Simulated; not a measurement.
# V12B8, PBE: a self-consistent calculation at fixed positions

Program: an electronic-structure code (development build), plane waves with its own PAW datasets. The cell is a slab in vacuum. It was generated, and needn't be a real material.

## Input

Lengths are in Å, energies in eV and positions fractional. Keys for the starting density, mixing and convergence are left out.

```yaml
crystal:
  lattice:
    - [5.893126, 0.0, 0.0]
    - [-0.048702, -6.680201, 0.0]
    - [0.0, 0.0, 16.667025]
  atoms:
    - { symbol: V, position: [0.006832, 0.888181, 0.098727] }
    - { symbol: V, position: [0.02126, 0.677512, 0.255586] }
    - { symbol: V, position: [0.512019, 0.48976, 0.006649] }
    - { symbol: V, position: [0.521739, 0.279911, 0.183794] }
    - { symbol: V, position: [0.152365, 0.252133, 0.069171] }
    - { symbol: V, position: [0.16016, 0.049554, 0.232657] }
    - { symbol: V, position: [0.352234, 0.642417, 0.143431] }
    - { symbol: V, position: [0.333911, 0.427615, 0.317882] }
    - { symbol: V, position: [0.823982, 0.524064, 0.121298] }
    - { symbol: V, position: [0.853182, 0.318386, 0.28462] }
    - { symbol: V, position: [0.661727, 0.124605, 0.040404] }
    - { symbol: V, position: [0.670925, 0.904935, 0.206335] }
    - { symbol: B, position: [0.379052, 0.965175, 0.114833] }
    - { symbol: B, position: [0.404483, 0.768307, 0.280778] }
    - { symbol: B, position: [0.099324, 0.576702, 0.027622] }
    - { symbol: B, position: [0.126446, 0.366066, 0.194702] }
    - { symbol: B, position: [0.603451, 0.806675, 0.068087] }
    - { symbol: B, position: [0.615303, 0.58202, 0.238018] }
    - { symbol: B, position: [0.876335, 0.199773, 0.157917] }
    - { symbol: B, position: [0.903926, 0.968966, 0.323167] }
kpoints:
  mp_grid: { grid: [3, 3, 1], shift: [0.5, 0.0, 0.0] }
magnetization:
  spin_polarized: false
scf:
  occupations: { method: fermi_dirac }
  lower_state_search: "off"
hamiltonian:
  pseudopotentials: { kind: paw }
  xc: pbe
basis:
  ecutwfc: 420
```

## Result

- Free energy: -36187.0007 eV per cell, -1809.3500 eV per atom (its zero depends on the PAW datasets)
- Energy extrapolated to zero smearing: -36186.6403 eV per cell
- Valence electrons: 180
- k-points at the start of the run: 5
- Spin: not polarised

Electrons near each atom are the smooth valence density's integral over a sphere (radii in Å: V 1.40, B 1.15). The spheres may overlap, only waves up to 11 Å⁻¹ are summed, and the values aren't ionic charges.

| Atom | Electrons |
|---|---|
| V 1 | 12.29 |
| V 2 | 12.29 |
| V 3 | 11.91 |
| V 4 | 12.48 |
| V 5 | 12.22 |
| V 6 | 12.38 |
| V 7 | 12.49 |
| V 8 | 11.93 |
| V 9 | 12.42 |
| V 10 | 12.23 |
| V 11 | 12.08 |
| V 12 | 12.42 |
| B 13 | 2.92 |
| B 14 | 2.65 |
| B 15 | 2.46 |
| B 16 | 3.00 |
| B 17 | 2.82 |
| B 18 | 2.95 |
| B 19 | 3.05 |
| B 20 | 2.41 |

Long-wave Fourier components of the smooth valence density, as the integral over the cell of the density times exp(-iG·r), in electrons:

| h k l | d, Å | Re | Im |
|---|---|---|---|
| 0 0 1 | 16.667 | 74.5 | -126 |
| 0 0 2 | 8.334 | -34.7 | -61.9 |
| 0 1 0 | 6.680 | -14.4 | -11.7 |
| 0 1 1 | 6.201 | -6.56 | 2.59 |
| 0 1 -1 | 6.201 | 2.40 | -11.3 |
| 1 0 0 | 5.893 | 0.86 | 1.39 |
| 1 0 1 | 5.556 | -8.71 | -2.00 |
| 1 0 -1 | 5.556 | -6.11 | 14.1 |
| 0 0 3 | 5.556 | -2.44 | 1.27 |
| 0 1 2 | 5.212 | 2.97 | -12.8 |
| 0 1 -2 | 5.212 | -5.53 | 2.43 |
| 1 0 2 | 4.811 | -7.21 | 4.05 |
| 1 0 -2 | 4.811 | -17.9 | 3.78 |
| 1 -1 0 | 4.435 | 10.9 | 0.06 |

This state isn't known to be the ground state.
